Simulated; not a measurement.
# Ga8W4, r2SCAN: a self-consistent calculation at fixed positions

Program: an electronic-structure code (development build), plane waves with its own PAW datasets. The cell is a known structure type with other elements put in, at an estimated volume. It was generated, and needn't be a real material.

## Input

Lengths are in Å, energies in eV and positions fractional. Keys for the starting density, mixing and convergence are left out.

```yaml
crystal:
  lattice:
    - [5.141138, 0.0, 0.0]
    - [0.0, 9.0753, 0.0]
    - [0.0, 0.0, 6.633299]
  atoms:
    - { symbol: Ga, position: [0.25, 0.709, 0.99] }
    - { symbol: Ga, position: [0.25, 0.791, 0.49] }
    - { symbol: Ga, position: [0.75, 0.291, 0.01] }
    - { symbol: Ga, position: [0.75, 0.209, 0.51] }
    - { symbol: Ga, position: [0.25, 0.42, 0.671] }
    - { symbol: Ga, position: [0.25, 0.08, 0.171] }
    - { symbol: Ga, position: [0.75, 0.58, 0.329] }
    - { symbol: Ga, position: [0.75, 0.92, 0.829] }
    - { symbol: W, position: [0.25, 0.418, 0.226] }
    - { symbol: W, position: [0.25, 0.082, 0.726] }
    - { symbol: W, position: [0.75, 0.582, 0.774] }
    - { symbol: W, position: [0.75, 0.918, 0.274] }
kpoints:
  mp_grid: { grid: [4, 2, 3], shift: [0.0, 0.0, 0.0] }
magnetization:
  spin_polarized: false
scf:
  occupations: { method: gaussian, width: 0.1409 }
  lower_state_search: "off"
hamiltonian:
  pseudopotentials: { kind: paw }
  xc: r2scan
basis:
  ecutwfc: 500
```

## Result

- Free energy: -71890.2771 eV per cell, -5990.8564 eV per atom (its zero depends on the PAW datasets)
- Energy extrapolated to zero smearing: -71890.2215 eV per cell
- Valence electrons: 160
- k-points at the start of the run: 12
- Spin: not polarised

Electrons near each atom are the smooth valence density's integral over a sphere (radii in Å: Ga 1.40, W 1.40). The spheres may overlap, only waves up to 11 Å⁻¹ are summed, and the values aren't ionic charges.

| Atom | Electrons |
|---|---|
| Ga 1 | 11.55 |
| Ga 2 | 11.55 |
| Ga 3 | 11.55 |
| Ga 4 | 11.55 |
| Ga 5 | 11.69 |
| Ga 6 | 11.69 |
| Ga 7 | 11.69 |
| Ga 8 | 11.69 |
| W 9 | 11.88 |
| W 10 | 11.88 |
| W 11 | 11.88 |
| W 12 | 11.88 |

Long-wave Fourier components of the smooth valence density, as its integral over the cell times exp(-iG·r), in electrons:

| h k l | d, Å | Re | Im |
|---|---|---|---|
| 0 1 1 | 5.355 | 1.57 | 0.00 |
| 0 1 -1 | 5.355 | 1.57 | 0.00 |
| 0 2 0 | 4.538 | 6.82 | 0.00 |
| 1 1 0 | 4.473 | 0.74 | 0.00 |
| 1 -1 0 | 4.473 | -0.74 | 0.00 |
| 0 2 1 | 3.745 | 1.63 | 0.00 |
| 0 2 -1 | 3.745 | -1.63 | 0.00 |
| 1 1 1 | 3.709 | -0.97 | 0.00 |
| 1 1 -1 | 3.709 | 0.97 | 0.00 |
| 1 -1 1 | 3.709 | -0.97 | 0.00 |
| 1 -1 -1 | 3.709 | 0.97 | 0.00 |
| 0 0 2 | 3.317 | -13.9 | 0.00 |
| 0 1 2 | 3.115 | -23.9 | 0.00 |
| 0 1 -2 | 3.115 | 23.9 | 0.00 |

This state isn't known to be the ground state.
